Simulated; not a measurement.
# O8Ca2Ge2Li4, a composed functional: a self-consistent calculation at fixed positions

Program: an electronic-structure code (development build), plane waves with its own PAW datasets. The cell is a slab in vacuum. It was generated, and needn't be a real material.

## Input

Lengths are in Å, energies in eV and positions fractional. Keys for the starting density, mixing and convergence are left out.

```yaml
crystal:
  lattice:
    - [4.847504, 0.0, 0.0]
    - [2.187634, -4.332356, 0.0]
    - [0.0, 0.0, 17.990991]
  atoms:
    - { symbol: O, position: [0.429081, 0.028353, 0.041113] }
    - { symbol: O, position: [0.789497, 0.4293, 0.26883] }
    - { symbol: O, position: [0.108376, 0.667015, 0.024256] }
    - { symbol: O, position: [0.44847, 0.081841, 0.247016] }
    - { symbol: O, position: [0.247025, 0.63371, 0.178914] }
    - { symbol: O, position: [0.637994, 0.032359, 0.39741] }
    - { symbol: O, position: [0.818488, 0.244715, 0.114338] }
    - { symbol: O, position: [0.220902, 0.609984, 0.332021] }
    - { symbol: Ca, position: [0.726815, 0.734861, 0.144152] }
    - { symbol: Ca, position: [0.123787, 0.106086, 0.368623] }
    - { symbol: Ge, position: [0.041511, 0.067116, 0.036189] }
    - { symbol: Ge, position: [0.44458, 0.422773, 0.255817] }
    - { symbol: Li, position: [0.38552, 0.417832, 0.088877] }
    - { symbol: Li, position: [0.782071, 0.759141, 0.313649] }
    - { symbol: Li, position: [0.080551, 0.09235, 0.1978] }
    - { symbol: Li, position: [0.463687, 0.460463, 0.426353] }
kpoints:
  mp_grid: { grid: [4, 4, 1], shift: [0.5, 0.5, 0.0] }
magnetization:
  spin_polarized: false
scf:
  occupations: { method: fermi_dirac }
  lower_state_search: "off"
hamiltonian:
  pseudopotentials: { kind: paw }
  xc: { exchange: r2scan, correlation: pbe }
basis:
  ecutwfc: 500
```

## Result

- Free energy: -17628.5798 eV per cell, -1101.7862 eV per atom (its zero depends on the PAW datasets)
- Energy extrapolated to zero smearing: -17628.5745 eV per cell
- Valence electrons: 108
- k-points at the start of the run: 8
- Spin: not polarised

Electrons near each atom are the smooth valence density's integral over a sphere (radii in Å: O 0.95, Ca 1.40, Ge 1.40, Li 1.40). The spheres may overlap, only waves up to 11 Å⁻¹ are summed, and the values aren't ionic charges.

| Atom | Electrons |
|---|---|
| O 1 | 5.66 |
| O 2 | 5.88 |
| O 3 | 5.63 |
| O 4 | 5.90 |
| O 5 | 5.85 |
| O 6 | 5.61 |
| O 7 | 5.81 |
| O 8 | 5.85 |
| Ca 9 | 8.50 |
| Ca 10 | 8.44 |
| Ge 11 | 13.95 |
| Ge 12 | 15.79 |
| Li 13 | 4.27 |
| Li 14 | 4.14 |
| Li 15 | 3.66 |
| Li 16 | 3.00 |

Long-wave Fourier components of the smooth valence density, as its integral over the cell times exp(-iG·r), in electrons:

| h k l | d, Å | Re | Im |
|---|---|---|---|
| 0 0 1 | 17.991 | 22.5 | -72.6 |
| 0 0 2 | 8.995 | -10.7 | -7.60 |
| 0 0 3 | 5.997 | 19.6 | -10.8 |
| 0 0 4 | 4.498 | 6.63 | -15.9 |
| 0 1 0 | 4.332 | 3.56 | -7.70 |
| 1 0 0 | 4.327 | -1.99 | -9.28 |
| 0 1 1 | 4.212 | 0.17 | 9.05 |
| 0 1 -1 | 4.212 | 11.8 | -4.34 |
| 1 0 1 | 4.207 | 6.88 | 6.01 |
| 1 0 -1 | 4.207 | 14.8 | -11.6 |
| 1 1 0 | 4.131 | 11.5 | 5.29 |
| 1 1 1 | 4.026 | 10.6 | -11.8 |
| 1 1 -1 | 4.026 | -0.40 | 1.80 |
| 0 1 2 | 3.903 | 26.1 | 2.82 |

This state isn't known to be the ground state.
